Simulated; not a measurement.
# ReF6Rb2, BLYP: a self-consistent calculation at fixed positions

Program: an electronic-structure code (development build), plane waves with its own PAW datasets. The cell is a slab in vacuum. It was generated, and needn't be a real material.

## Input

Lengths are in Å, energies in eV and positions fractional. Keys for the starting density, mixing and convergence are left out.

```yaml
crystal:
  lattice:
    - [4.697079, 0.0, 0.0]
    - [-0.023516, 5.7582, 0.0]
    - [0.0, 0.0, 14.99948]
  atoms:
    - { symbol: Re, position: [0.025108, 0.122429, 0.077289], spin: 2.0 }
    - { symbol: F, position: [0.238229, 0.339213, 0.030077] }
    - { symbol: F, position: [0.226427, 0.180971, 0.185819] }
    - { symbol: F, position: [0.15945, 0.855355, 0.022163] }
    - { symbol: F, position: [0.730789, 0.356162, 0.153112] }
    - { symbol: F, position: [0.765008, 0.571585, 0.323519] }
    - { symbol: F, position: [0.789939, 0.869347, 0.135713] }
    - { symbol: Rb, position: [0.313945, 0.599023, 0.198227] }
    - { symbol: Rb, position: [0.671714, 0.091324, 0.287816] }
kpoints:
  mp_grid: { grid: [4, 3, 1], shift: [0.5, 0.0, 0.0] }
magnetization:
  spin_polarized: true
scf:
  occupations: { method: fermi_dirac }
hamiltonian:
  pseudopotentials: { kind: paw }
  xc: blyp
basis:
  ecutwfc: 420
```

## Result

- Free energy: -22318.5094 eV per cell, -2479.8344 eV per atom (its zero depends on the PAW datasets)
- Energy extrapolated to zero smearing: -22318.4523 eV per cell
- Valence electrons: 75
- k-points at the start of the run: 6
- Spin: collinear
- Total spin moment of the cell: about 2.6 μB

Electrons near each atom are the smooth valence density's integral over a sphere (radii in Å: Re 1.40, F 0.96, Rb 1.40). The spheres may overlap, only waves up to 11 Å⁻¹ are summed, and the values aren't ionic charges. The spin moments are the program's own, from other spheres that don't overlap.

| Atom | Electrons | Spin moment, μB |
|---|---|---|
| Re 1 | 14.27 | 0.90 |
| F 2 | 6.82 | 0.17 |
| F 3 | 6.75 | 0.07 |
| F 4 | 6.72 | 0.07 |
| F 5 | 6.67 | 0.05 |
| F 6 | 6.63 | 0.01 |
| F 7 | 6.71 | 0.07 |
| Rb 8 | 7.50 | 0.00 |
| Rb 9 | 7.48 | 0.00 |

Long-wave Fourier components of the smooth valence density, as its integral over the cell times exp(-iG·r), in electrons:

| h k l | d, Å | Re | Im |
|---|---|---|---|
| 0 0 1 | 14.999 | 35.3 | -49.2 |
| 0 0 2 | 7.500 | -4.87 | -28.9 |
| 0 1 0 | 5.758 | 6.17 | -11.7 |
| 0 1 1 | 5.376 | 2.04 | -10.0 |
| 0 1 -1 | 5.376 | 16.8 | -7.73 |
| 0 0 3 | 5.000 | 0.17 | -10.7 |
| 1 0 0 | 4.697 | 11.8 | -0.68 |
| 0 1 2 | 4.567 | -2.93 | -9.23 |
| 0 1 -2 | 4.567 | 16.6 | 7.35 |
| 1 0 1 | 4.482 | 21.1 | -16.2 |
| 1 0 -1 | 4.482 | 6.51 | -11.2 |
| 1 0 2 | 3.981 | 4.25 | -24.6 |
| 1 0 -2 | 3.981 | 20.3 | -4.25 |
| 0 1 3 | 3.775 | -4.22 | -3.71 |

This state isn't known to be the ground state.
